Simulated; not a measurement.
# Si4O8, revPBE: a self-consistent calculation at fixed positions

Program: an electronic-structure code (development build), plane waves with its own PAW datasets. The cell matches entry 9014486 of the Crystallography Open Database, at 0.983 times its volume per atom.

## Input

Lengths are in Å, energies in eV and positions fractional. Keys for the starting density, mixing and convergence are left out.

```yaml
crystal:
  lattice:
    - [4.65594332, 0.0, 0.0]
    - [0.0, 4.65594332, 0.0]
    - [0.0, 0.0, 6.27587747]
  atoms:
    - { symbol: Si, position: [0.3316, 0.3316, 0.0] }
    - { symbol: Si, position: [0.1684, 0.8316, 0.25] }
    - { symbol: Si, position: [0.6684, 0.6684, 0.5] }
    - { symbol: Si, position: [0.8316, 0.1684, 0.75] }
    - { symbol: O, position: [0.2297, 0.1648, 0.2119] }
    - { symbol: O, position: [0.3352, 0.7297, 0.4619] }
    - { symbol: O, position: [0.7703, 0.8352, 0.7119] }
    - { symbol: O, position: [0.6648, 0.2703, 0.9619] }
    - { symbol: O, position: [0.7297, 0.3352, 0.5381] }
    - { symbol: O, position: [0.8352, 0.7703, 0.2881] }
    - { symbol: O, position: [0.2703, 0.6648, 0.0381] }
    - { symbol: O, position: [0.1648, 0.2297, 0.7881] }
kpoints:
  mp_grid: { grid: [4, 4, 3], shift: [0.0, 0.0, 0.5] }
magnetization:
  spin_polarized: false
scf:
  occupations: { method: methfessel_paxton, width: 0.0274 }
  lower_state_search: "off"
hamiltonian:
  pseudopotentials: { kind: paw }
  xc: revpbe
basis:
  ecutwfc: 420
```

## Result

- Free energy: -7114.0602 eV per cell, -592.8384 eV per atom (its zero depends on the PAW datasets)
- Energy extrapolated to zero smearing: -7114.0602 eV per cell
- Valence electrons: 64
- k-points at the start of the run: 12
- Spin: not polarised

Electrons near each atom are the smooth valence density's integral over a sphere (radii in Å: Si 1.40, O 0.95). The spheres may overlap, only waves up to 11 Å⁻¹ are summed, and the values aren't ionic charges.

| Atom | Electrons |
|---|---|
| Si 1 | 7.66 |
| Si 2 | 7.66 |
| Si 3 | 7.66 |
| Si 4 | 7.66 |
| O 5 | 6.02 |
| O 6 | 6.02 |
| O 7 | 6.02 |
| O 8 | 6.02 |
| O 9 | 6.02 |
| O 10 | 6.02 |
| O 11 | 6.02 |
| O 12 | 6.02 |

Long-wave Fourier components of the smooth valence density, as its integral over the cell times exp(-iG·r), in electrons:

| h k l | d, Å | Re | Im |
|---|---|---|---|
| 0 1 1 | 3.739 | 8.30 | -8.30 |
| 0 1 -1 | 3.739 | -8.30 | -8.30 |
| 1 0 1 | 3.739 | -8.30 | -8.30 |
| 1 0 -1 | 3.739 | 8.30 | -8.30 |
| 1 1 0 | 3.292 | 3.44 | 0.00 |
| 1 -1 0 | 3.292 | 3.44 | 0.00 |
| 1 1 1 | 2.915 | 0.00 | 5.62 |
| 1 1 -1 | 2.915 | 0.00 | 5.62 |
| 1 -1 1 | 2.915 | -5.62 | 0.00 |
| 1 -1 -1 | 2.915 | 5.62 | 0.00 |
| 0 1 2 | 2.602 | -10.5 | 0.00 |
| 0 1 -2 | 2.602 | -10.5 | 0.00 |
| 1 0 2 | 2.602 | -10.5 | 0.00 |
| 1 0 -2 | 2.602 | -10.5 | 0.00 |

This state isn't known to be the ground state.
